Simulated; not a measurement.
# Tm2SO2, a composed functional: a self-consistent calculation at fixed positions

Program: an electronic-structure code (development build), plane waves with its own PAW datasets. The cell is a slab in vacuum. It was generated, and needn't be a real material.

## Input

Lengths are in Å, energies in eV and positions fractional. Keys for the starting density, mixing and convergence are left out.

```yaml
crystal:
  lattice:
    - [7.9157, 0.0, 0.0]
    - [0.934227, -3.688626, 0.0]
    - [0.0, 0.0, 18.82433283]
  atoms:
    - { symbol: Tm, position: [0.184313, 0.097812, 0.49225454], spin: 2.0 }
    - { symbol: Tm, position: [0.627538, 0.432253, 0.49370692], spin: 2.0 }
    - { symbol: S, position: [0.908018, 0.749349, 0.47812831] }
    - { symbol: O, position: [0.469922, 0.97705, 0.54845677] }
    - { symbol: O, position: [0.322942, 0.598053, 0.45154323] }
kpoints:
  mp_grid: { grid: [3, 5, 1], shift: [0.0, 0.0, 0.0] }
magnetization:
  spin_polarized: true
scf:
  occupations: { method: fermi_dirac, width: 0.0834 }
hamiltonian:
  pseudopotentials: { kind: paw }
  xc: { exchange: { pbe: 0.64, rpbe: 0.36 }, correlation: pbesol }
efield:
  axis: 3
  dipole_correction: true
  amplitude: 0.185
basis:
  ecutwfc: 420
```

## Result

- Free energy: -27908.7480 eV per cell, -5581.7496 eV per atom (its zero depends on the PAW datasets)
- Energy extrapolated to zero smearing: -27908.6162 eV per cell
- Valence electrons: 64
- k-points at the start of the run: 8
- Spin: collinear
- Total spin moment of the cell: about 4.0 μB

Electrons near each atom are the smooth valence density's integral over a sphere (radii in Å: Tm 1.40, S 1.32, O 0.95). The spheres may overlap, only waves up to 11 Å⁻¹ are summed, and the values aren't ionic charges. The spin moments are the program's own, from other spheres that don't overlap.

| Atom | Electrons | Spin moment, μB |
|---|---|---|
| Tm 1 | 20.77 | 1.66 |
| Tm 2 | 20.63 | 1.59 |
| S 3 | 5.30 | 0.10 |
| O 4 | 5.48 | 0.33 |
| O 5 | 5.58 | 0.22 |

Long-wave Fourier components of the smooth valence density, as its integral over the cell times exp(-iG·r), in electrons:

| h k l | d, Å | Re | Im |
|---|---|---|---|
| 0 0 1 | 18.824 | -62.5 | -2.83 |
| 0 0 2 | 9.412 | 58.4 | 5.40 |
| 1 0 0 | 7.673 | -10.1 | -7.64 |
| 1 0 1 | 7.106 | 8.48 | 5.81 |
| 1 0 -1 | 7.106 | 11.0 | 8.82 |
| 0 0 3 | 6.275 | -52.3 | -7.50 |
| 1 0 2 | 5.947 | -6.27 | -3.64 |
| 1 0 -2 | 5.947 | -10.9 | -9.15 |
| 1 0 3 | 4.857 | 3.81 | 1.49 |
| 1 0 -3 | 4.857 | 10.1 | 8.61 |
| 0 0 4 | 4.706 | 45.1 | 9.05 |
| 1 0 4 | 4.012 | -1.45 | 0.36 |
| 1 0 -4 | 4.012 | -8.60 | -7.34 |
| 2 0 0 | 3.837 | -9.24 | -20.7 |

This state isn't known to be the ground state. An open f shell has many self-consistent states, and a run often ends in a higher one.
